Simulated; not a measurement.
# BaNiY2O5, r2SCAN: a self-consistent calculation at fixed positions

Program: an electronic-structure code (development build), plane waves with its own PAW datasets. The cell is a slab in vacuum. It was generated, and needn't be a real material.

## Input

Lengths are in Å, energies in eV and positions fractional. Keys for the starting density, mixing and convergence are left out.

```yaml
crystal:
  lattice:
    - [6.313236, 0.0, 0.0]
    - [0.890558, -3.619877, 0.0]
    - [0.0, 0.0, 15.438805]
  atoms:
    - { symbol: Ba, position: [0.002714, 0.98376, 0.019918], spin: 0.0 }
    - { symbol: Ni, position: [0.231485, 0.34624, 0.186167], spin: 2.0 }
    - { symbol: "Y", position: [0.922996, 0.024221, 0.250078], spin: 0.0 }
    - { symbol: "Y", position: [0.547331, 0.711455, 0.116603], spin: 0.0 }
    - { symbol: O, position: [0.388931, 0.29836, 0.048984], spin: 0.0 }
    - { symbol: O, position: [0.574279, 0.182547, 0.209668], spin: 0.0 }
    - { symbol: O, position: [0.110368, 0.41131, 0.311783], spin: 0.0 }
    - { symbol: O, position: [0.92474, 0.530983, 0.146239], spin: 0.0 }
    - { symbol: O, position: [0.243581, 0.847179, 0.178019], spin: 0.0 }
kpoints:
  mp_grid: { grid: [3, 5, 1], shift: [0.5, 0.0, 0.0] }
magnetization:
  spin_polarized: true
scf:
  occupations: { method: gaussian, width: 0.0975 }
hamiltonian:
  pseudopotentials: { kind: paw }
  xc: r2scan
basis:
  ecutwfc: 500
```

## Result

- Free energy: -22380.3958 eV per cell, -2486.7106 eV per atom (its zero depends on the PAW datasets)
- Energy extrapolated to zero smearing: -22380.3888 eV per cell
- Valence electrons: 80
- k-points at the start of the run: 8
- Spin: collinear
- Total spin moment of the cell: about 1.2 μB

Electrons near each atom are the smooth valence density's integral over a sphere (radii in Å: Ba 1.40, Ni 1.38, Y 1.40, O 0.95). The spheres may overlap, only waves up to 11 Å⁻¹ are summed, and the values aren't ionic charges. The spin moments are the program's own, from other spheres that don't overlap.

| Atom | Electrons | Spin moment, μB |
|---|---|---|
| Ba 1 | 7.35 | -0.04 |
| Ni 2 | 18.22 | 1.28 |
| Y 3 | 8.94 | 0.00 |
| Y 4 | 9.08 | 0.00 |
| O 5 | 5.60 | 0.01 |
| O 6 | 5.70 | 0.05 |
| O 7 | 5.57 | 0.10 |
| O 8 | 5.72 | 0.04 |
| O 9 | 5.86 | 0.01 |

Long-wave Fourier components of the smooth valence density, as its integral over the cell times exp(-iG·r), in electrons:

| h k l | d, Å | Re | Im |
|---|---|---|---|
| 0 0 1 | 15.439 | 35.2 | -58.5 |
| 0 0 2 | 7.719 | -22.1 | -36.1 |
| 1 0 0 | 6.130 | 8.60 | -18.1 |
| 1 0 1 | 5.698 | -17.0 | -13.6 |
| 1 0 -1 | 5.698 | 12.1 | -0.14 |
| 0 0 3 | 5.146 | -19.5 | 5.63 |
| 1 0 2 | 4.801 | -15.7 | 14.8 |
| 1 0 -2 | 4.801 | 2.53 | 0.18 |
| 1 0 3 | 3.942 | 9.40 | 18.0 |
| 1 0 -3 | 3.942 | 4.32 | -1.18 |
| 0 0 4 | 3.860 | 2.93 | 13.0 |
| 0 1 0 | 3.620 | -4.94 | -13.4 |
| 0 1 1 | 3.524 | -12.6 | 3.50 |
| 0 1 -1 | 3.524 | 10.7 | -7.74 |

This state isn't known to be the ground state.
